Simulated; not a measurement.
# ErIr5, PBE: a self-consistent calculation at fixed positions

Program: an electronic-structure code (development build), plane waves with its own PAW datasets. The cell is a known structure type with other elements put in, then strained and with its atoms displaced. It was generated, and needn't be a real material.

## Input

Lengths are in Å, energies in eV and positions fractional. Keys for the starting density, mixing and convergence are left out.

```yaml
crystal:
  lattice:
    - [2.52997, 4.444416, 0.010659]
    - [-2.565394, 4.464868, 0.007185]
    - [0.002704, 0.00802, 3.96851]
  atoms:
    - { symbol: Er, position: [0.015766, 0.997168, 0.004661] }
    - { symbol: Ir, position: [0.351409, 0.312302, 0.997789] }
    - { symbol: Ir, position: [0.638708, 0.637104, 0.979333] }
    - { symbol: Ir, position: [0.504308, 0.536629, 0.476633] }
    - { symbol: Ir, position: [0.529529, 0.988216, 0.488898] }
    - { symbol: Ir, position: [0.998075, 0.489038, 0.494238] }
kpoints:
  mp_grid: { grid: [4, 4, 5], shift: [0.5, 0.5, 0.0] }
magnetization:
  spin_polarized: false
scf:
  occupations: { method: fermi_dirac }
  lower_state_search: "off"
hamiltonian:
  pseudopotentials: { kind: paw }
  xc: pbe
basis:
  ecutwfc: 420
```

## Result

- Free energy: -71759.7744 eV per cell, -11959.9624 eV per atom (its zero depends on the PAW datasets)
- Energy extrapolated to zero smearing: -71759.4560 eV per cell
- Valence electrons: 107
- k-points at the start of the run: 40
- Spin: not polarised

Electrons near each atom are the smooth valence density's integral over a sphere (radii in Å: Er 1.40, Ir 1.40). The spheres may overlap, only waves up to 11 Å⁻¹ are summed, and the values aren't ionic charges.

| Atom | Electrons |
|---|---|
| Er 1 | 20.19 |
| Ir 2 | 16.59 |
| Ir 3 | 17.04 |
| Ir 4 | 17.11 |
| Ir 5 | 16.74 |
| Ir 6 | 16.65 |

Long-wave Fourier components of the smooth valence density, as its integral over the cell times exp(-iG·r), in electrons:

| h k l | d, Å | Re | Im |
|---|---|---|---|
| 1 1 0 | 4.455 | -4.65 | -6.10 |
| 0 1 0 | 4.438 | -8.56 | 1.20 |
| 1 0 0 | 4.408 | -11.4 | 0.67 |
| 0 0 1 | 3.969 | 4.75 | -1.85 |
| 1 1 1 | 2.969 | 18.7 | -1.24 |
| 0 1 1 | 2.959 | 13.3 | -3.97 |
| 1 1 -1 | 2.957 | 17.0 | 0.88 |
| 0 1 -1 | 2.957 | 14.2 | -3.49 |
| 1 0 1 | 2.954 | 10.9 | -3.65 |
| 1 0 -1 | 2.945 | 12.4 | -4.49 |
| 1 2 0 | 2.575 | 20.8 | 10.3 |
| 2 1 0 | 2.557 | 19.6 | 0.34 |
| 1 -1 0 | 2.548 | 20.7 | 0.66 |
| 2 2 0 | 2.227 | 20.8 | -9.56 |

This state isn't known to be the ground state.
